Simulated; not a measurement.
# AgNCu3, HSE06: a self-consistent calculation at fixed positions

Program: an electronic-structure code (development build), plane waves with its own PAW datasets. The cell is a known structure type with other elements put in, at an estimated volume. It was generated, and needn't be a real material.

## Input

Lengths are in Å, energies in eV and positions fractional. Keys for the starting density, mixing and convergence are left out.

```yaml
crystal:
  lattice:
    - [4.02963127, 0.0, 0.0]
    - [0.0, 4.02963127, 0.0]
    - [0.0, 0.0, 4.02963127]
  atoms:
    - { symbol: Ag, position: [0.0, 0.0, 0.0], spin: 0.0 }
    - { symbol: "N", position: [0.5, 0.5, 0.5], spin: 0.0 }
    - { symbol: Cu, position: [0.0, 0.5, 0.5], spin: 1.0 }
    - { symbol: Cu, position: [0.5, 0.0, 0.5], spin: 1.0 }
    - { symbol: Cu, position: [0.5, 0.5, 0.0], spin: 1.0 }
kpoints:
  mp_grid: { grid: [3, 3, 3], shift: [0, 0, 0] }
magnetization:
  spin_polarized: true
scf:
  occupations: { method: fermi_dirac }
hamiltonian:
  pseudopotentials: { kind: paw }
  xc: hse06
basis:
  ecutwfc: 420
```

## Result

The hybrid ran on the mesh above. Its free energy and density were then corrected to a 5×5×5 mesh, by adding the change that a PBE run showed between the two meshes.

- Free energy: -27848.5814 eV per cell, -5569.7163 eV per atom (its zero depends on the PAW datasets)
- Valence electrons: 81
- k-points at the start of the run: 4
- Spin: collinear
- Total spin moment of the cell: about 0.3 μB

Electrons near each atom are the smooth valence density's integral over a sphere (radii in Å: Ag 1.40, N 1.02, Cu 1.40). The spheres may overlap, only waves up to 11 Å⁻¹ are summed, and the values aren't ionic charges. The spin moments are the program's own, from other spheres that don't overlap.

| Atom | Electrons | Spin moment, μB |
|---|---|---|
| Ag 1 | 17.99 | 0.04 |
| N 2 | 4.83 | 0.05 |
| Cu 3 | 18.59 | 0.06 |
| Cu 4 | 18.59 | 0.06 |
| Cu 5 | 18.59 | 0.06 |

Long-wave Fourier components of the smooth valence density, as its integral over the cell times exp(-iG·r), in electrons:

| h k l | d, Å | Re | Im |
|---|---|---|---|
| 0 0 1 | 4.030 | -5.26 | 0.00 |
| 0 1 0 | 4.030 | -5.26 | 0.00 |
| 1 0 0 | 4.030 | -5.26 | 0.00 |
| 0 1 1 | 2.849 | 1.13 | 0.00 |
| 0 1 -1 | 2.849 | 1.13 | 0.00 |
| 1 0 1 | 2.849 | 1.13 | 0.00 |
| 1 0 -1 | 2.849 | 1.13 | 0.00 |
| 1 1 0 | 2.849 | 1.13 | 0.00 |
| 1 -1 0 | 2.849 | 1.13 | 0.00 |
| 1 1 1 | 2.326 | 45.7 | 0.00 |
| 1 1 -1 | 2.326 | 45.7 | 0.00 |
| 1 -1 1 | 2.326 | 45.7 | 0.00 |
| 1 -1 -1 | 2.326 | 45.7 | 0.00 |
| 0 0 2 | 2.015 | 45.0 | 0.00 |

This state isn't known to be the ground state.
